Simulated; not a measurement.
# YBr6LiCs2, a composed functional: a self-consistent calculation at fixed positions

Program: an electronic-structure code (development build), plane waves with its own PAW datasets. The cell is a known structure type with other elements put in, at an estimated volume. It was generated, and needn't be a real material.

## Input

Lengths are in Å, energies in eV and positions fractional. Keys for the starting density, mixing and convergence are left out.

```yaml
crystal:
  lattice:
    - [0.0, 5.475124, 5.475124]
    - [5.475124, 0.0, 5.475124]
    - [5.475124, 5.475124, 0.0]
  atoms:
    - { symbol: "Y", position: [0.0, 0.0, 0.0] }
    - { symbol: Br, position: [0.74954, 0.25046, 0.25046] }
    - { symbol: Br, position: [0.25046, 0.74954, 0.25046] }
    - { symbol: Br, position: [0.25046, 0.74954, 0.74954] }
    - { symbol: Br, position: [0.74954, 0.25046, 0.74954] }
    - { symbol: Br, position: [0.25046, 0.25046, 0.74954] }
    - { symbol: Br, position: [0.74954, 0.74954, 0.25046] }
    - { symbol: Li, position: [0.5, 0.5, 0.5] }
    - { symbol: Cs, position: [0.25, 0.25, 0.25] }
    - { symbol: Cs, position: [0.75, 0.75, 0.75] }
kpoints:
  mp_grid: { grid: [2, 2, 2], shift: [0, 0, 0] }
magnetization:
  spin_polarized: false
scf:
  occupations: { method: gaussian, width: 0.1918 }
hamiltonian:
  pseudopotentials: { kind: paw }
  xc: { exchange: pbe, correlation: pbe, exx: { coeff: 0.245 } }
basis:
  ecutwfc: 420
```

## Result

The hybrid ran on the mesh above. Its free energy and density were then corrected to a 3×3×3 mesh, by adding the change that a PBE run showed between the two meshes.

- Free energy: -32133.8812 eV per cell, -3213.3881 eV per atom (its zero depends on the PAW datasets)
- Valence electrons: 74
- k-points at the start of the run: 3
- Spin: not polarised

Electrons near each atom are the smooth valence density's integral over a sphere (radii in Å: Y 1.40, Br 1.40, Li 1.40, Cs 1.40). The spheres may overlap, only waves up to 11 Å⁻¹ are summed, and the values aren't ionic charges.

| Atom | Electrons |
|---|---|
| Y 1 | 8.81 |
| Br 2 | 6.16 |
| Br 3 | 6.16 |
| Br 4 | 6.16 |
| Br 5 | 6.16 |
| Br 6 | 6.16 |
| Br 7 | 6.16 |
| Li 8 | 2.50 |
| Cs 9 | 6.68 |
| Cs 10 | 6.68 |

Long-wave Fourier components of the smooth valence density, as the integral over the cell of the density times exp(-iG·r), in electrons:

| h k l | d, Å | Re | Im |
|---|---|---|---|
| 0 0 1 | 6.322 | 6.23 | 0.00 |
| 0 1 0 | 6.322 | 6.23 | 0.00 |
| 1 0 0 | 6.322 | 6.23 | 0.00 |
| 1 1 1 | 6.322 | 6.23 | 0.00 |
| 0 1 1 | 5.475 | 9.12 | 0.00 |
| 1 0 1 | 5.475 | 9.12 | 0.00 |
| 1 1 0 | 5.475 | 9.12 | 0.00 |
| 1 2 1 | 3.872 | 9.12 | 0.00 |
| 2 1 1 | 3.872 | 9.12 | 0.00 |
| 0 1 -1 | 3.872 | 9.12 | 0.00 |
| 1 0 -1 | 3.872 | 9.12 | 0.00 |
| 1 1 2 | 3.872 | 9.12 | 0.00 |
| 1 -1 0 | 3.872 | 9.12 | 0.00 |
| 0 1 2 | 3.302 | 3.86 | 0.00 |

This state isn't known to be the ground state.
